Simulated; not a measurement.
# Rh2Bi2, a composed functional: a self-consistent calculation at fixed positions

Program: an electronic-structure code (development build), plane waves with its own PAW datasets. The cell is a known structure type with other elements put in, at an estimated volume. It was generated, and needn't be a real material.

## Input

Lengths are in Å, energies in eV and positions fractional. Keys for the starting density, mixing and convergence are left out.

```yaml
crystal:
  lattice:
    - [4.29536551, 0.0, 0.0]
    - [-2.14768276, 3.71989548, 0.0]
    - [0.0, 0.0, 5.46501894]
  atoms:
    - { symbol: Rh, position: [0.0, 0.0, 0.0] }
    - { symbol: Rh, position: [0.0, 0.0, 0.5] }
    - { symbol: Bi, position: [0.33333, 0.66667, 0.25] }
    - { symbol: Bi, position: [0.66666, 0.33333, 0.75] }
kpoints:
  mp_grid: { grid: [5, 5, 4], shift: [0.0, 0.0, 0.5] }
magnetization:
  spin_polarized: false
scf:
  occupations: { method: fermi_dirac, width: 0.0594 }
  lower_state_search: "off"
hamiltonian:
  pseudopotentials: { kind: paw }
  xc: { exchange: rpw86, correlation: lda }
basis:
  ecutwfc: 420
```

## Result

- Free energy: -38155.0125 eV per cell, -9538.7531 eV per atom (its zero depends on the PAW datasets)
- Energy extrapolated to zero smearing: -38154.9995 eV per cell
- Valence electrons: 64
- k-points at the start of the run: 10
- Spin: not polarised

Electrons near each atom are the smooth valence density's integral over a sphere (radii in Å: Rh 1.40, Bi 1.40). The spheres may overlap, only waves up to 11 Å⁻¹ are summed, and the values aren't ionic charges.

| Atom | Electrons |
|---|---|
| Rh 1 | 16.37 |
| Rh 2 | 16.37 |
| Bi 3 | 12.94 |
| Bi 4 | 12.94 |

Long-wave Fourier components of the smooth valence density, as its integral over the cell times exp(-iG·r), in electrons:

| h k l | d, Å | Re | Im |
|---|---|---|---|
| 1 0 0 | 3.720 | 15.5 | 0.00 |
| 1 -1 0 | 3.720 | 15.5 | 0.00 |
| 0 1 0 | 3.720 | 15.5 | 0.00 |
| 1 0 1 | 3.075 | -14.0 | 0.00 |
| 1 0 -1 | 3.075 | 14.0 | 0.00 |
| 1 -1 1 | 3.075 | 14.0 | 0.00 |
| 1 -1 -1 | 3.075 | -14.0 | 0.00 |
| 0 1 1 | 3.075 | 14.0 | 0.00 |
| 0 1 -1 | 3.075 | -14.0 | 0.00 |
| 0 0 2 | 2.732 | 5.65 | 0.00 |
| 0 1 2 | 2.202 | 20.7 | 0.00 |
| 0 1 -2 | 2.202 | 20.7 | 0.00 |
| 1 0 2 | 2.202 | 20.7 | 0.00 |
| 1 0 -2 | 2.202 | 20.7 | 0.00 |

This state isn't known to be the ground state.
